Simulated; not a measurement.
# S11NaZr2Ag, a composed functional: a self-consistent calculation at fixed positions

Program: an electronic-structure code (development build), plane waves with its own PAW datasets. The cell is a known structure type with other elements put in, at an estimated volume, with no exact symmetry. It was generated, and needn't be a real material.

## Input

Lengths are in Å, energies in eV and positions fractional. Keys for the starting density, mixing and convergence are left out.

```yaml
crystal:
  lattice:
    - [9.30532151, -0.00620096, -0.05540036]
    - [-0.78753041, 6.66609923, 0.0812008]
    - [-2.59060818, -2.14747452, 6.07200292]
  atoms:
    - { symbol: S, position: [0.34952, 0.736671, 0.609672] }
    - { symbol: S, position: [0.652499, 0.269076, 0.401714] }
    - { symbol: S, position: [0.012518, 0.328467, 0.341291] }
    - { symbol: S, position: [0.994376, 0.674981, 0.664591] }
    - { symbol: Na, position: [0.997755, 0.990879, 0.001847] }
    - { symbol: S, position: [0.502256, 0.502521, 0.991785] }
    - { symbol: S, position: [0.320015, 0.222504, 0.527281] }
    - { symbol: S, position: [0.68311, 0.786467, 0.469203] }
    - { symbol: Zr, position: [0.233143, 0.513991, 0.744988] }
    - { symbol: Zr, position: [0.762137, 0.5103, 0.270197] }
    - { symbol: S, position: [0.114406, 0.254745, 0.84967] }
    - { symbol: S, position: [0.887684, 0.719999, 0.149727] }
    - { symbol: S, position: [0.721326, 0.204679, 0.941118] }
    - { symbol: S, position: [0.294032, 0.801546, 0.066045] }
    - { symbol: Ag, position: [0.505181, 0.995913, 0.495851] }
kpoints:
  mp_grid: { grid: [2, 3, 3], shift: [0.5, 0.5, 0.5] }
magnetization:
  spin_polarized: false
scf:
  occupations: { method: cold, width: 0.0273 }
  lower_state_search: "off"
hamiltonian:
  pseudopotentials: { kind: paw }
  xc: { exchange: { rpw86: 0.26, b88: 0.74 }, correlation: lyp }
basis:
  ecutwfc: 420
```

## Result

- Free energy: -27513.5593 eV per cell, -1834.2373 eV per atom (its zero depends on the PAW datasets)
- Energy extrapolated to zero smearing: -27513.5585 eV per cell
- Valence electrons: 118
- k-points at the start of the run: 9
- Spin: not polarised

Electrons near each atom are the smooth valence density's integral over a sphere (radii in Å: S 1.32, Na 1.40, Zr 1.40, Ag 1.40). The spheres may overlap, only waves up to 11 Å⁻¹ are summed, and the values aren't ionic charges.

| Atom | Electrons |
|---|---|
| S 1 | 5.19 |
| S 2 | 5.18 |
| S 3 | 5.13 |
| S 4 | 5.21 |
| Na 5 | 8.38 |
| S 6 | 5.20 |
| S 7 | 5.09 |
| S 8 | 5.26 |
| Zr 9 | 10.48 |
| Zr 10 | 10.53 |
| S 11 | 5.16 |
| S 12 | 5.27 |
| S 13 | 5.05 |
| S 14 | 5.16 |
| Ag 15 | 18.09 |

Long-wave Fourier components of the smooth valence density, as its integral over the cell times exp(-iG·r), in electrons:

| h k l | d, Å | Re | Im |
|---|---|---|---|
| 1 0 0 | 8.366 | -6.98 | 0.71 |
| 1 0 -1 | 6.371 | -1.45 | -1.83 |
| 0 1 0 | 6.307 | -1.25 | 2.38 |
| 0 0 1 | 6.081 | -13.1 | -0.13 |
| 1 -1 0 | 5.737 | -13.3 | 0.35 |
| 0 1 -1 | 5.322 | -8.13 | 0.48 |
| 1 1 -1 | 4.883 | 53.8 | -2.15 |
| 1 1 0 | 4.542 | -9.22 | -0.05 |
| 2 0 -1 | 4.436 | -9.78 | 1.98 |
| 2 0 0 | 4.183 | 4.89 | -0.88 |
| 1 -1 1 | 4.179 | 4.47 | -1.23 |
| 1 -1 -1 | 4.167 | 39.2 | 0.19 |
| 1 0 1 | 4.151 | 44.6 | -0.58 |
| 2 -1 0 | 3.946 | 39.5 | -0.56 |

This state isn't known to be the ground state.
